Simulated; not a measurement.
# Ta2C2H, PBE: a self-consistent calculation at fixed positions

Program: an electronic-structure code (development build), plane waves with its own PAW datasets. The cell is a crystal's, with a point defect. It was generated, and needn't be a real material.

## Input

Lengths are in Å, energies in eV and positions fractional. Keys for the starting density, mixing and convergence are left out.

```yaml
crystal:
  lattice:
    - [-2.338436, 0.014871, 2.350265]
    - [2.338524, 0.012337, 2.350353]
    - [-0.002534, 4.669034, 0.027208]
  atoms:
    - { symbol: Ta, position: [0.045732, 0.023119, 0.025115] }
    - { symbol: Ta, position: [0.524321, 0.444703, 0.505432] }
    - { symbol: C, position: [0.00941, 0.008793, 0.530327] }
    - { symbol: C, position: [0.541996, 0.46984, 0.003207] }
    - { symbol: H, position: [0.508314, 0.01778, 0.77065] }
kpoints:
  mp_grid: { grid: [5, 5, 4], shift: [0.5, 0.5, 0.0] }
magnetization:
  spin_polarized: false
scf:
  occupations: { method: fermi_dirac }
  lower_state_search: "off"
hamiltonian:
  pseudopotentials: { kind: paw }
  xc: pbe
basis:
  ecutwfc: 420
```

## Result

- Free energy: -20381.5651 eV per cell, -4076.3130 eV per atom (its zero depends on the PAW datasets)
- Energy extrapolated to zero smearing: -20381.5369 eV per cell
- Valence electrons: 35
- k-points at the start of the run: 51
- Spin: not polarised

Electrons near each atom are the smooth valence density's integral over a sphere (radii in Å: Ta 1.40, C 1.06, H 0.66). The spheres may overlap, only waves up to 11 Å⁻¹ are summed, and the values aren't ionic charges.

| Atom | Electrons |
|---|---|
| Ta 1 | 11.31 |
| Ta 2 | 11.34 |
| C 3 | 3.87 |
| C 4 | 3.86 |
| H 5 | 0.71 |

Long-wave Fourier components of the smooth valence density, as its integral over the cell times exp(-iG·r), in electrons:

| h k l | d, Å | Re | Im |
|---|---|---|---|
| 0 0 1 | 4.669 | 0.05 | 0.18 |
| 0 1 0 | 3.315 | 1.10 | -4.34 |
| 1 0 0 | 3.315 | -0.83 | -0.39 |
| 1 0 1 | 2.715 | 6.61 | -3.01 |
| 0 1 1 | 2.713 | 6.90 | 0.80 |
| 0 1 -1 | 2.694 | 6.80 | 0.90 |
| 1 0 -1 | 2.692 | 7.08 | -0.62 |
| 1 1 0 | 2.350 | 11.6 | -1.28 |
| 1 -1 0 | 2.338 | 11.2 | -3.66 |
| 0 0 2 | 2.334 | 11.6 | -2.29 |
| 1 1 1 | 2.109 | -0.69 | -2.90 |
| 1 -1 1 | 2.092 | 0.24 | -0.01 |
| 1 -1 -1 | 2.090 | 0.20 | 1.36 |
| 1 1 -1 | 2.090 | -0.04 | -1.62 |

This state isn't known to be the ground state.
